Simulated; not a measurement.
# F6MnHf, r2SCAN +U with spin-orbit coupling: a self-consistent calculation at fixed positions

Program: an electronic-structure code (development build), plane waves with its own PAW datasets. The cell is a known structure type with other elements put in, at an estimated volume. It was generated, and needn't be a real material.

## Input

Lengths are in Å, energies in eV and positions fractional. Keys for the starting density, mixing and convergence are left out.

```yaml
crystal:
  lattice:
    - [0.0, 3.972397, 3.972397]
    - [3.972397, 0.0, 3.972397]
    - [3.972397, 3.972397, 0.0]
  atoms:
    - { symbol: F, position: [0.24491, 0.24491, 0.75509] }
    - { symbol: F, position: [0.75509, 0.75509, 0.24491] }
    - { symbol: F, position: [0.75509, 0.24491, 0.24491] }
    - { symbol: F, position: [0.24491, 0.75509, 0.75509] }
    - { symbol: F, position: [0.24491, 0.75509, 0.24491] }
    - { symbol: F, position: [0.75509, 0.24491, 0.75509] }
    - { symbol: Mn, position: [0.5, 0.5, 0.5], spin: 4.5, spin_axis: [0.01783, 0.25398, -0.96704] }
    - { symbol: Hf, position: [0.0, 0.0, 0.0] }
kpoints:
  mp_grid: { grid: [4, 4, 4], shift: [0.0, 0.0, 0.0] }
magnetization:
  noncollinear: true
  spin_orbit: true
scf:
  occupations: { method: fermi_dirac, width: 0.024 }
hamiltonian:
  pseudopotentials: { kind: paw_fr }
  xc: r2scan
  hubbard:
    projectors: all-electron-ortho-atomic
    sites: [{ species: Mn, l: d, u_eff: 2.52 }]
basis:
  ecutwfc: 500
```

## Result

- Free energy: -24479.6169 eV per cell, -3059.9521 eV per atom (its zero depends on the PAW datasets)
- Energy extrapolated to zero smearing: -24479.6169 eV per cell
- Valence electrons: 83
- k-points at the start of the run: 36
- Spin: spinor wavefunctions
- Total spin moment of the cell: about (0.1, 1.3, -4.8) μB

Electrons near each atom are the smooth valence density's integral over a sphere (radii in Å: F 0.96, Mn 1.40, Hf 1.40). The spheres may overlap, only waves up to 11 Å⁻¹ are summed, and the values aren't ionic charges. The spin moments are the program's own, under a smooth weight round each atom that overlaps its neighbours', so an atom can show some of a neighbour's spin and they needn't add up to the total.

| Atom | Electrons | Spin moment (x, y, z), μB |
|---|---|---|
| F 1 | 6.83 | 0.00, 0.05, -0.19 |
| F 2 | 6.83 | 0.00, 0.05, -0.19 |
| F 3 | 6.83 | 0.00, 0.05, -0.19 |
| F 4 | 6.83 | 0.00, 0.05, -0.19 |
| F 5 | 6.83 | 0.00, 0.05, -0.19 |
| F 6 | 6.83 | 0.00, 0.05, -0.19 |
| Mn 7 | 14.43 | 0.08, 1.11, -4.22 |
| Hf 8 | 24.89 | 0.00, 0.01, -0.03 |

Eigenvalues of the Hubbard occupation matrices (spin and orbital together):

- Mn 7 3d: 0.02 0.02 0.02 0.07 0.07 0.99 0.99 1.00 1.00 1.00

Long-wave Fourier components of the smooth valence density, as its integral over the cell times exp(-iG·r), in electrons:

| h k l | d, Å | Re | Im |
|---|---|---|---|
| 0 1 0 | 4.587 | 9.99 | 0.00 |
| 1 0 0 | 4.587 | 9.99 | 0.00 |
| 0 0 1 | 4.587 | 9.99 | 0.00 |
| 1 1 1 | 4.587 | 9.99 | 0.00 |
| 0 1 1 | 3.972 | 44.0 | 0.00 |
| 1 0 1 | 3.972 | 44.0 | 0.00 |
| 1 1 0 | 3.972 | 44.0 | 0.00 |
| 1 -1 0 | 2.809 | 15.9 | 0.00 |
| 0 1 -1 | 2.809 | 15.9 | 0.00 |
| 1 0 -1 | 2.809 | 15.9 | 0.00 |
| 1 1 2 | 2.809 | 15.9 | 0.00 |
| 1 2 1 | 2.809 | 15.9 | 0.00 |
| 2 1 1 | 2.809 | 15.9 | 0.00 |
| 0 2 1 | 2.395 | 5.44 | 0.00 |

This state isn't known to be the ground state.
